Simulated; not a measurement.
# Al2Th, a composed functional: a self-consistent calculation at fixed positions

Program: an electronic-structure code (development build), plane waves with its own PAW datasets. The cell matches entry 2310353 of the Crystallography Open Database, at 1.009 times its volume per atom.

## Input

Lengths are in Å, energies in eV and positions fractional. Keys for the starting density, mixing and convergence are left out.

```yaml
crystal:
  lattice:
    - [4.401187, 0.0, 0.0]
    - [-2.200594, 3.81154, 0.0]
    - [0.0, 0.0, 4.174508]
  atoms:
    - { symbol: Al, position: [0.3333, 0.6667, 0.5] }
    - { symbol: Al, position: [0.6666, 0.3333, 0.5] }
    - { symbol: Th, position: [0.0, 0.0, 0.0] }
kpoints:
  mp_grid: { grid: [5, 5, 4], shift: [0.0, 0.0, 0.0] }
magnetization:
  spin_polarized: false
scf:
  occupations: { method: fermi_dirac }
  lower_state_search: "off"
hamiltonian:
  pseudopotentials: { kind: paw }
  xc: { exchange: r2scan, correlation: pbesol }
basis:
  ecutwfc: 500
```

## Result

- Free energy: -14346.7137 eV per cell, -4782.2379 eV per atom (its zero depends on the PAW datasets)
- Energy extrapolated to zero smearing: -14346.7016 eV per cell
- Valence electrons: 18
- k-points at the start of the run: 27
- Spin: not polarised

Electrons near each atom are the smooth valence density's integral over a sphere (radii in Å: Al 1.40, Th 1.40). The spheres may overlap, only waves up to 11 Å⁻¹ are summed, and the values aren't ionic charges.

| Atom | Electrons |
|---|---|
| Al 1 | 2.27 |
| Al 2 | 2.27 |
| Th 3 | 8.45 |

Long-wave Fourier components of the smooth valence density, as its integral over the cell times exp(-iG·r), in electrons:

| h k l | d, Å | Re | Im |
|---|---|---|---|
| 0 0 1 | 4.175 | 3.71 | 0.00 |
| 0 1 0 | 3.812 | 4.46 | 0.00 |
| 1 0 0 | 3.812 | 4.46 | 0.00 |
| 1 -1 0 | 3.812 | 4.46 | 0.00 |
| 0 1 1 | 2.815 | 3.55 | 0.00 |
| 0 1 -1 | 2.815 | 3.55 | 0.00 |
| 1 0 1 | 2.815 | 3.55 | 0.00 |
| 1 0 -1 | 2.815 | 3.55 | 0.00 |
| 1 -1 1 | 2.815 | 3.55 | 0.00 |
| 1 -1 -1 | 2.815 | 3.55 | 0.00 |
| 1 1 0 | 2.201 | 1.41 | 0.00 |
| 1 -2 0 | 2.201 | 1.41 | 0.00 |
| 2 -1 0 | 2.201 | 1.41 | 0.00 |
| 0 0 2 | 2.087 | 1.06 | 0.00 |

This state isn't known to be the ground state.
